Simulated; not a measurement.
# S2CrNa, PBE: a self-consistent calculation at fixed positions

Program: an electronic-structure code (development build), plane waves with its own PAW datasets. The cell is a known structure type with other elements put in, then strained and with its atoms displaced. It was generated, and needn't be a real material.

## Input

Lengths are in Å, energies in eV and positions fractional. Keys for the starting density, mixing and convergence are left out.

```yaml
crystal:
  lattice:
    - [0.024781, 3.580855, -0.10552]
    - [2.959603, -1.768964, 0.118875]
    - [-1.125301, 1.988488, -6.622952]
  atoms:
    - { symbol: S, position: [0.808976, 0.772285, 0.188329] }
    - { symbol: S, position: [0.226399, 0.232789, 0.819067] }
    - { symbol: Cr, position: [0.520993, 0.933823, 0.98263] }
    - { symbol: Na, position: [0.028022, 0.497731, 0.503056] }
kpoints:
  mp_grid: { grid: [6, 6, 3], shift: [0.0, 0.0, 0.5] }
magnetization:
  spin_polarized: false
scf:
  occupations: { method: fermi_dirac }
  lower_state_search: "off"
hamiltonian:
  pseudopotentials: { kind: paw }
  xc: pbe
basis:
  ecutwfc: 420
```

## Result

- Free energy: -6670.6233 eV per cell, -1667.6558 eV per atom (its zero depends on the PAW datasets)
- Energy extrapolated to zero smearing: -6670.5399 eV per cell
- Valence electrons: 35
- k-points at the start of the run: 56
- Spin: not polarised

Electrons near each atom are the smooth valence density's integral over a sphere (radii in Å: S 1.32, Cr 1.40, Na 1.40). The spheres may overlap, only waves up to 11 Å⁻¹ are summed, and the values aren't ionic charges.

| Atom | Electrons |
|---|---|
| S 1 | 5.41 |
| S 2 | 5.60 |
| Cr 3 | 13.76 |
| Na 4 | 8.30 |

Long-wave Fourier components of the smooth valence density, as the integral over the cell of the density times exp(-iG·r), in electrons:

| h k l | d, Å | Re | Im |
|---|---|---|---|
| 0 0 1 | 6.534 | 8.45 | 1.42 |
| 0 0 2 | 3.267 | 12.3 | 2.07 |
| 1 -1 1 | 3.040 | -0.55 | 2.48 |
| 1 0 0 | 3.034 | -1.42 | -0.08 |
| 1 0 1 | 2.968 | -10.7 | 0.79 |
| 0 1 0 | 2.917 | 2.49 | 3.65 |
| 0 1 -1 | 2.878 | 11.0 | 2.97 |
| 1 -1 0 | 2.845 | -9.34 | 5.56 |
| 1 -1 2 | 2.676 | -17.6 | 4.73 |
| 1 0 -1 | 2.577 | -17.3 | 3.22 |
| 0 1 1 | 2.490 | 16.5 | 3.95 |
| 1 0 2 | 2.460 | -0.33 | -2.28 |
| 0 1 -2 | 2.421 | -0.87 | 1.21 |
| 1 -1 -1 | 2.320 | 1.25 | 3.61 |

This state isn't known to be the ground state. Spin polarisation was switched off, and a magnetic state may lie much lower.
